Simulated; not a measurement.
# K2TeBr6, a composed functional: a self-consistent calculation at fixed positions

Program: an electronic-structure code (development build), plane waves with its own PAW datasets. The cell is a slab in vacuum. It was generated, and needn't be a real material.

## Input

Lengths are in Å, energies in eV and positions fractional. Keys for the starting density, mixing and convergence are left out.

```yaml
crystal:
  lattice:
    - [7.73348, 0.0, 0.0]
    - [-3.946925, -6.477542, 0.0]
    - [0.0, 0.0, 21.78492868]
  atoms:
    - { symbol: K, position: [0.688913, 0.287576, 0.39017801] }
    - { symbol: K, position: [0.051008, 0.963261, 0.52861053] }
    - { symbol: Te, position: [0.695643, 0.26448, 0.609822] }
    - { symbol: Br, position: [0.195851, 0.80526, 0.3951313] }
    - { symbol: Br, position: [0.199651, 0.285822, 0.39936778] }
    - { symbol: Br, position: [0.53242, 0.424851, 0.52670806] }
    - { symbol: Br, position: [0.50553, 0.949811, 0.528119] }
    - { symbol: Br, position: [0.015065, 0.450202, 0.53828379] }
    - { symbol: Br, position: [0.706521, 0.798575, 0.39689552] }
kpoints:
  mp_grid: { grid: [3, 3, 1], shift: [0.5, 0.5, 0.0] }
magnetization:
  spin_polarized: false
scf:
  occupations: { method: methfessel_paxton, width: 0.0149 }
  lower_state_search: "off"
hamiltonian:
  pseudopotentials: { kind: paw }
  xc: { exchange: r2scan, correlation: pbesol }
efield:
  axis: 3
  dipole_correction: true
basis:
  ecutwfc: 500
```

## Result

- Free energy: -26895.1983 eV per cell, -2988.3554 eV per atom (its zero depends on the PAW datasets)
- Energy extrapolated to zero smearing: -26895.1977 eV per cell
- Valence electrons: 76
- k-points at the start of the run: 5
- Spin: not polarised

Electrons near each atom are the smooth valence density's integral over a sphere (radii in Å: K 1.40, Te 1.40, Br 1.40). The spheres may overlap, only waves up to 11 Å⁻¹ are summed, and the values aren't ionic charges.

| Atom | Electrons |
|---|---|
| K 1 | 7.77 |
| K 2 | 7.78 |
| Te 3 | 13.85 |
| Br 4 | 5.95 |
| Br 5 | 5.90 |
| Br 6 | 6.00 |
| Br 7 | 5.97 |
| Br 8 | 5.99 |
| Br 9 | 5.92 |

Long-wave Fourier components of the smooth valence density, as the integral over the cell of the density times exp(-iG·r), in electrons:

| h k l | d, Å | Re | Im |
|---|---|---|---|
| 0 0 1 | 21.785 | -64.5 | -2.65 |
| 0 0 2 | 10.893 | 36.0 | 2.18 |
| 0 0 3 | 7.262 | -4.66 | 2.42 |
| 1 -1 0 | 6.676 | -13.0 | -10.9 |
| 1 0 0 | 6.604 | -3.93 | 12.9 |
| 0 1 0 | 6.478 | 1.56 | -16.4 |
| 1 -1 1 | 6.383 | 12.3 | 1.38 |
| 1 -1 -1 | 6.383 | 6.90 | 16.6 |
| 1 0 1 | 6.320 | -4.16 | -11.3 |
| 1 0 -1 | 6.320 | 9.62 | -7.56 |
| 0 1 1 | 6.209 | 6.01 | 11.5 |
| 0 1 -1 | 6.209 | -9.52 | 13.9 |
| 1 -1 2 | 5.692 | -5.55 | 7.23 |
| 1 -1 -2 | 5.692 | 3.07 | -15.8 |

This state isn't known to be the ground state.
